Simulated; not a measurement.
# La, r2SCAN: a self-consistent calculation at fixed positions

Program: an electronic-structure code (development build), plane waves with its own PAW datasets. The cell is a known structure type with other elements put in, at an estimated volume. It was generated, and needn't be a real material.

## Input

Lengths are in Å, energies in eV and positions fractional. Keys for the starting density, mixing and convergence are left out.

```yaml
crystal:
  lattice:
    - [0.0, 3.072394, 3.072394]
    - [3.072394, 0.0, 3.072394]
    - [3.072394, 3.072394, 0.0]
  atoms:
    - { symbol: La, position: [0.0, 0.0, 0.0] }
kpoints:
  mp_grid: { grid: [5, 5, 5], shift: [0.0, 0.0, 0.0] }
magnetization:
  spin_polarized: false
scf:
  occupations: { method: methfessel_paxton, width: 0.0168 }
  lower_state_search: "off"
hamiltonian:
  pseudopotentials: { kind: paw }
  xc: r2scan
basis:
  ecutwfc: 500
```

## Result

- Free energy: -6264.1164 eV per cell, -6264.1164 eV per atom (its zero depends on the PAW datasets)
- Energy extrapolated to zero smearing: -6264.1163 eV per cell
- Valence electrons: 11
- k-points at the start of the run: 10
- Spin: not polarised

Electrons near each atom are the smooth valence density's integral over a sphere (radii in Å: La 1.40). The spheres may overlap, only waves up to 11 Å⁻¹ are summed, and the values aren't ionic charges.

| Atom | Electrons |
|---|---|
| La 1 | 8.04 |

Long-wave Fourier components of the smooth valence density, as its integral over the cell times exp(-iG·r), in electrons:

| h k l | d, Å | Re | Im |
|---|---|---|---|
| 0 0 1 | 3.548 | 4.98 | 0.00 |
| 0 1 0 | 3.548 | 4.98 | 0.00 |
| 1 0 0 | 3.548 | 4.98 | 0.00 |
| 1 1 1 | 3.548 | 4.98 | 0.00 |
| 0 1 1 | 3.072 | 4.04 | 0.00 |
| 1 0 1 | 3.072 | 4.04 | 0.00 |
| 1 1 0 | 3.072 | 4.04 | 0.00 |
| 1 2 1 | 2.172 | 1.98 | 0.00 |
| 2 1 1 | 2.172 | 1.98 | 0.00 |
| 0 1 -1 | 2.172 | 1.98 | 0.00 |
| 1 0 -1 | 2.172 | 1.98 | 0.00 |
| 1 1 2 | 2.172 | 1.98 | 0.00 |
| 1 -1 0 | 2.172 | 1.98 | 0.00 |
| 1 1 -1 | 1.853 | 1.00 | 0.00 |

This state isn't known to be the ground state.
